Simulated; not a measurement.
# As2Pd2Rb2, r2SCAN: a self-consistent calculation at fixed positions

Program: an electronic-structure code (development build), plane waves with its own PAW datasets. The cell is a known structure type with other elements put in, at an estimated volume. It was generated, and needn't be a real material.

## Input

Lengths are in Å, energies in eV and positions fractional. Keys for the starting density, mixing and convergence are left out.

```yaml
crystal:
  lattice:
    - [4.48516888, 0.0, 0.0]
    - [0.0, 4.48516888, 0.0]
    - [0.0, 0.0, 8.22009103]
  atoms:
    - { symbol: As, position: [0.0, 0.5, 0.1884] }
    - { symbol: As, position: [0.5, 0.0, 0.8116] }
    - { symbol: Pd, position: [0.0, 0.0, 0.0] }
    - { symbol: Pd, position: [0.5, 0.5, 0.0] }
    - { symbol: Rb, position: [0.0, 0.5, 0.6434] }
    - { symbol: Rb, position: [0.5, 0.0, 0.3566] }
kpoints:
  mp_grid: { grid: [4, 4, 3], shift: [0.0, 0.0, 0.0] }
magnetization:
  spin_polarized: false
scf:
  occupations: { method: cold, width: 0.1244 }
  lower_state_search: "off"
hamiltonian:
  pseudopotentials: { kind: paw }
  xc: r2scan
basis:
  ecutwfc: 500
```

## Result

- Free energy: -30258.2717 eV per cell, -5043.0453 eV per atom (its zero depends on the PAW datasets)
- Energy extrapolated to zero smearing: -30258.2571 eV per cell
- Valence electrons: 84
- k-points at the start of the run: 12
- Spin: not polarised

Electrons near each atom are the smooth valence density's integral over a sphere (radii in Å: As 1.40, Pd 1.40, Rb 1.40). The spheres may overlap, only waves up to 11 Å⁻¹ are summed, and the values aren't ionic charges.

| Atom | Electrons |
|---|---|
| As 1 | 13.93 |
| As 2 | 13.93 |
| Pd 3 | 17.10 |
| Pd 4 | 17.10 |
| Rb 5 | 7.48 |
| Rb 6 | 7.48 |

Long-wave Fourier components of the smooth valence density, as its integral over the cell times exp(-iG·r), in electrons:

| h k l | d, Å | Re | Im |
|---|---|---|---|
| 0 0 1 | 8.220 | 34.9 | 0.00 |
| 0 0 2 | 4.110 | 8.30 | 0.00 |
| 0 1 1 | 3.937 | 0.00 | 13.1 |
| 0 1 -1 | 3.937 | 0.00 | -13.1 |
| 1 0 1 | 3.937 | 0.00 | -13.1 |
| 1 0 -1 | 3.937 | 0.00 | 13.1 |
| 1 1 0 | 3.171 | -5.48 | 0.00 |
| 1 -1 0 | 3.171 | -5.48 | 0.00 |
| 0 1 2 | 3.030 | 0.00 | 22.2 |
| 0 1 -2 | 3.030 | 0.00 | -22.2 |
| 1 0 2 | 3.030 | 0.00 | -22.2 |
| 1 0 -2 | 3.030 | 0.00 | 22.2 |
| 1 1 1 | 2.959 | 20.8 | 0.00 |
| 1 1 -1 | 2.959 | 20.8 | 0.00 |

This state isn't known to be the ground state.
